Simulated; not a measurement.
# In4Yb2, r2SCAN with spin-orbit coupling: a self-consistent calculation at fixed positions

Program: an electronic-structure code (development build), plane waves with its own PAW datasets. The cell is a known structure type with other elements put in, then strained and with its atoms displaced. It was generated, and needn't be a real material.

## Input

Lengths are in Å, energies in eV and positions fractional. Keys for the starting density, mixing and convergence are left out.

```yaml
crystal:
  lattice:
    - [4.995483, 0.032786, -0.003177]
    - [-2.469348, 4.288353, -0.006716]
    - [-0.005026, -0.015168, 7.515703]
  atoms:
    - { symbol: In, position: [0.340389, 0.680254, 0.443952] }
    - { symbol: In, position: [0.662886, 0.338593, 0.959287] }
    - { symbol: In, position: [0.353862, 0.682015, 0.053815] }
    - { symbol: In, position: [0.692845, 0.366389, 0.569547] }
    - { symbol: Yb, position: [0.985862, 0.014187, 0.253184], spin: 1, spin_axis: [-0.00067, -0.00202, 1.0] }
    - { symbol: Yb, position: [0.001192, 0.974707, 0.749453], spin: 1, spin_axis: [-0.00067, -0.00202, 1.0] }
kpoints:
  mp_grid: { grid: [4, 4, 3], shift: [0.5, 0.5, 0.0] }
magnetization:
  noncollinear: true
  spin_orbit: true
scf:
  occupations: { method: fermi_dirac }
hamiltonian:
  pseudopotentials: { kind: paw_fr }
  xc: r2scan
basis:
  ecutwfc: 500
```

## Result

- Free energy: -49975.8366 eV per cell, -8329.3061 eV per atom (its zero depends on the PAW datasets)
- Energy extrapolated to zero smearing: -49975.7405 eV per cell
- Valence electrons: 100
- k-points at the start of the run: 48
- Spin: spinor wavefunctions, with every site's spin moment under 0.01 μB

Electrons near each atom are the smooth valence density's integral over a sphere (radii in Å: In 1.40, Yb 1.40). The spheres may overlap, only waves up to 11 Å⁻¹ are summed, and the values aren't ionic charges.

| Atom | Electrons |
|---|---|
| In 1 | 11.53 |
| In 2 | 11.54 |
| In 3 | 11.54 |
| In 4 | 11.55 |
| Yb 5 | 21.98 |
| Yb 6 | 21.99 |

Long-wave Fourier components of the smooth valence density, as the integral over the cell of the density times exp(-iG·r), in electrons:

| h k l | d, Å | Re | Im |
|---|---|---|---|
| 0 0 1 | 7.516 | 0.24 | 0.00 |
| 1 0 0 | 4.345 | 19.1 | 3.10 |
| 0 1 0 | 4.304 | 18.7 | 3.54 |
| 1 -1 0 | 4.296 | 19.5 | -0.30 |
| 1 0 -1 | 3.767 | 6.08 | -0.91 |
| 0 0 2 | 3.758 | -9.20 | -1.71 |
| 1 0 1 | 3.757 | -11.5 | 1.19 |
| 0 1 -1 | 3.742 | -5.26 | 0.14 |
| 1 -1 1 | 3.731 | 16.9 | 0.08 |
| 0 1 1 | 3.729 | 6.19 | -2.59 |
| 1 -1 -1 | 3.728 | -17.0 | -0.57 |
| 1 0 -2 | 2.847 | -45.4 | -1.55 |
| 1 0 2 | 2.838 | -40.4 | 0.15 |
| 0 1 -2 | 2.836 | -41.3 | -2.03 |

This state isn't known to be the ground state.
